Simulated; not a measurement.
# CrSm, PBE: a self-consistent calculation at fixed positions

Program: an electronic-structure code (development build), plane waves with its own PAW datasets. The cell is a known structure type with other elements put in, at an estimated volume. It was generated, and needn't be a real material.

## Input

Lengths are in Å, energies in eV and positions fractional. Keys for the starting density, mixing and convergence are left out.

```yaml
crystal:
  lattice:
    - [3.52407969, 0.0, 0.0]
    - [0.0, 3.52407969, 0.0]
    - [0.0, 0.0, 3.52407969]
  atoms:
    - { symbol: Cr, position: [0.5, 0.5, 0.5], spin: 3.0 }
    - { symbol: Sm, position: [0.0, 0.0, 0.0], spin: 5.0 }
kpoints:
  mp_grid: { grid: [5, 5, 5], shift: [0.5, 0.5, 0.5] }
magnetization:
  spin_polarized: true
scf:
  occupations: { method: fermi_dirac }
hamiltonian:
  pseudopotentials: { kind: paw }
  xc: pbe
basis:
  ecutwfc: 420
```

## Result

- Free energy: -11621.1712 eV per cell, -5810.5856 eV per atom (its zero depends on the PAW datasets)
- Energy extrapolated to zero smearing: -11621.0642 eV per cell
- Valence electrons: 30
- k-points at the start of the run: 10
- Spin: collinear
- Total spin moment of the cell: about 2.5 μB

Electrons near each atom are the smooth valence density's integral over a sphere (radii in Å: Cr 1.40, Sm 1.40). The spheres may overlap, only waves up to 11 Å⁻¹ are summed, and the values aren't ionic charges. The spin moments are the program's own, from other spheres that don't overlap.

| Atom | Electrons | Spin moment, μB |
|---|---|---|
| Cr 1 | 13.10 | -3.14 |
| Sm 2 | 13.92 | 5.53 |

Long-wave Fourier components of the smooth valence density, as its integral over the cell times exp(-iG·r), in electrons:

| h k l | d, Å | Re | Im |
|---|---|---|---|
| 0 0 1 | 3.524 | -0.30 | 0.00 |
| 0 1 0 | 3.524 | -0.30 | 0.00 |
| 1 0 0 | 3.524 | -0.30 | 0.00 |
| 0 1 1 | 2.492 | 15.2 | 0.00 |
| 0 1 -1 | 2.492 | 15.2 | 0.00 |
| 1 0 1 | 2.492 | 15.2 | 0.00 |
| 1 0 -1 | 2.492 | 15.2 | 0.00 |
| 1 1 0 | 2.492 | 15.2 | 0.00 |
| 1 -1 0 | 2.492 | 15.2 | 0.00 |
| 1 1 1 | 2.035 | -1.42 | 0.00 |
| 1 1 -1 | 2.035 | -1.42 | 0.00 |
| 1 -1 1 | 2.035 | -1.42 | 0.00 |
| 1 -1 -1 | 2.035 | -1.42 | 0.00 |
| 0 0 2 | 1.762 | 9.78 | 0.00 |

This state isn't known to be the ground state. An open f shell has many self-consistent states, and a run often ends in a higher one.
